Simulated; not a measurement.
# Tb2Si4Ag4, PBE +U: a self-consistent calculation at fixed positions

Program: an electronic-structure code (development build), plane waves with its own PAW datasets. The cell matches entry 1509718 of the Crystallography Open Database, at 0.984 times its volume per atom.

## Input

Lengths are in Å, energies in eV and positions fractional. Keys for the starting density, mixing and convergence are left out.

```yaml
crystal:
  lattice:
    - [-2.05362761, 2.05362761, 5.33183349]
    - [4.10725521, -4.10725521, 10.66366697]
    - [2.05362761, 2.05362761, -5.33183349]
  atoms:
    - { symbol: Tb, position: [0.0, 0.0, 0.0], spin: 6.0 }
    - { symbol: Tb, position: [0.0, 0.5, 0.0], spin: -6.0 }
    - { symbol: Si, position: [0.3963, 0.19815, 0.0] }
    - { symbol: Si, position: [0.3963, 0.69815, 0.0] }
    - { symbol: Si, position: [0.6037, 0.30185, 0.0] }
    - { symbol: Si, position: [0.6037, 0.80185, 0.0] }
    - { symbol: Ag, position: [0.75, 0.125, 0.5] }
    - { symbol: Ag, position: [0.75, 0.625, 0.5] }
    - { symbol: Ag, position: [0.25, 0.375, 0.5] }
    - { symbol: Ag, position: [0.25, 0.875, 0.5] }
kpoints:
  mp_grid: { grid: [5, 3, 6], shift: [0.0, 0.5, 0.5] }
magnetization:
  spin_polarized: true
scf:
  occupations: { method: fermi_dirac, width: 0.0228 }
hamiltonian:
  pseudopotentials: { kind: paw }
  xc: pbe
  hubbard: { projectors: atomic, sites: [{ species: Tb, l: f, u_eff: 3.02 }] }
basis:
  ecutwfc: 420
```

## Result

- Free energy: -52796.1693 eV per cell, -5279.6169 eV per atom (its zero depends on the PAW datasets)
- Energy extrapolated to zero smearing: -52796.1669 eV per cell
- Valence electrons: 130
- k-points at the start of the run: 45
- Spin: collinear
- Total spin moment of the cell: about 0.0 μB

Electrons near each atom are the smooth valence density's integral over a sphere (radii in Å: Tb 1.40, Si 1.40, Ag 1.40). The spheres may overlap, only waves up to 11 Å⁻¹ are summed, and the values aren't ionic charges. The spin moments are the program's own, from other spheres that don't overlap.

| Atom | Electrons | Spin moment, μB |
|---|---|---|
| Tb 1 | 16.69 | 6.04 |
| Tb 2 | 16.69 | -6.04 |
| Si 3 | 3.63 | 0.00 |
| Si 4 | 3.63 | 0.00 |
| Si 5 | 3.63 | 0.00 |
| Si 6 | 3.63 | 0.00 |
| Ag 7 | 18.30 | 0.00 |
| Ag 8 | 18.30 | 0.00 |
| Ag 9 | 18.30 | 0.00 |
| Ag 10 | 18.30 | 0.00 |

Long-wave Fourier components of the smooth valence density, as its integral over the cell times exp(-iG·r), in electrons:

| h k l | d, Å | Re | Im |
|---|---|---|---|
| 1 2 -1 | 5.332 | -31.6 | 0.00 |
| 0 2 -1 | 3.833 | 21.1 | 0.00 |
| 1 0 0 | 3.833 | 21.1 | 0.00 |
| 1 0 -1 | 3.833 | 21.1 | 0.00 |
| 0 2 0 | 3.833 | 21.1 | 0.00 |
| 1 -2 0 | 2.904 | -23.1 | 0.00 |
| 0 0 1 | 2.904 | -23.1 | 0.00 |
| 2 2 -2 | 2.688 | 21.9 | 0.00 |
| 1 4 -2 | 2.688 | 21.9 | 0.00 |
| 2 2 -1 | 2.688 | 21.9 | 0.00 |
| 1 4 -1 | 2.688 | 21.9 | 0.00 |
| 2 4 -2 | 2.666 | 64.1 | 0.00 |
| 2 0 -1 | 2.550 | 64.6 | 0.00 |
| 1 2 -2 | 2.550 | 64.5 | 0.00 |

This state isn't known to be the ground state. An open f shell has many self-consistent states, and a run often ends in a higher one.
